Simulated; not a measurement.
# Gd2Ni4Al6, PBE: a self-consistent calculation at fixed positions

Program: an electronic-structure code (development build), plane waves with its own PAW datasets. The cell is a slab in vacuum. It was generated, and needn't be a real material.

## Input

Lengths are in Å, energies in eV and positions fractional. Keys for the starting density, mixing and convergence are left out.

```yaml
crystal:
  lattice:
    - [4.08342, 0.0, 0.0]
    - [0.028669, -5.297061, 0.0]
    - [0.0, 0.0, 17.357584]
  atoms:
    - { symbol: Gd, position: [0.994179, 0.940791, 0.043353] }
    - { symbol: Gd, position: [0.035974, 0.433045, 0.307615] }
    - { symbol: Ni, position: [0.010596, 0.375274, 0.135296] }
    - { symbol: Ni, position: [0.027723, 0.91786, 0.396142] }
    - { symbol: Ni, position: [0.975865, 0.945196, 0.222905] }
    - { symbol: Ni, position: [0.001158, 0.388281, 0.473131] }
    - { symbol: Al, position: [0.503824, 0.632603, 0.172715] }
    - { symbol: Al, position: [0.563227, 0.170059, 0.440844] }
    - { symbol: Al, position: [0.54761, 0.130968, 0.179931] }
    - { symbol: Al, position: [0.512127, 0.583591, 0.455019] }
    - { symbol: Al, position: [0.512662, 0.442152, 0.03971] }
    - { symbol: Al, position: [0.532014, 0.876337, 0.322831] }
kpoints:
  mp_grid: { grid: [5, 4, 1], shift: [0.0, 0.5, 0.0] }
magnetization:
  spin_polarized: false
scf:
  occupations: { method: fermi_dirac }
  lower_state_search: "off"
hamiltonian:
  pseudopotentials: { kind: paw }
  xc: pbe
basis:
  ecutwfc: 420
```

## Result

- Free energy: -45235.7533 eV per cell, -3769.6461 eV per atom (its zero depends on the PAW datasets)
- Energy extrapolated to zero smearing: -45234.8139 eV per cell
- Valence electrons: 126
- k-points at the start of the run: 10
- Spin: not polarised

Electrons near each atom are the smooth valence density's integral over a sphere (radii in Å: Gd 1.40, Ni 1.38, Al 1.40). The spheres may overlap, only waves up to 11 Å⁻¹ are summed, and the values aren't ionic charges.

| Atom | Electrons |
|---|---|
| Gd 1 | 15.79 |
| Gd 2 | 15.85 |
| Ni 3 | 17.73 |
| Ni 4 | 17.63 |
| Ni 5 | 17.74 |
| Ni 6 | 17.75 |
| Al 7 | 2.24 |
| Al 8 | 2.49 |
| Al 9 | 2.51 |
| Al 10 | 2.33 |
| Al 11 | 1.99 |
| Al 12 | 2.31 |

Long-wave Fourier components of the smooth valence density, as its integral over the cell times exp(-iG·r), in electrons:

| h k l | d, Å | Re | Im |
|---|---|---|---|
| 0 0 1 | 17.358 | -7.61 | -76.3 |
| 0 0 2 | 8.679 | 5.62 | 1.60 |
| 0 0 3 | 5.786 | -9.04 | -25.8 |
| 0 1 0 | 5.297 | 4.56 | -9.28 |
| 0 1 1 | 5.066 | 8.43 | -0.88 |
| 0 1 -1 | 5.066 | 15.6 | 8.79 |
| 0 1 2 | 4.521 | -10.2 | -2.48 |
| 0 1 -2 | 4.521 | 4.94 | -5.72 |
| 0 0 4 | 4.339 | 3.72 | 8.89 |
| 1 0 0 | 4.083 | 79.5 | -2.50 |
| 1 0 1 | 3.975 | -8.00 | -46.1 |
| 1 0 -1 | 3.975 | -4.31 | 52.1 |
| 0 1 3 | 3.907 | 12.0 | 15.9 |
| 0 1 -3 | 3.907 | 18.5 | 17.9 |

This state isn't known to be the ground state.
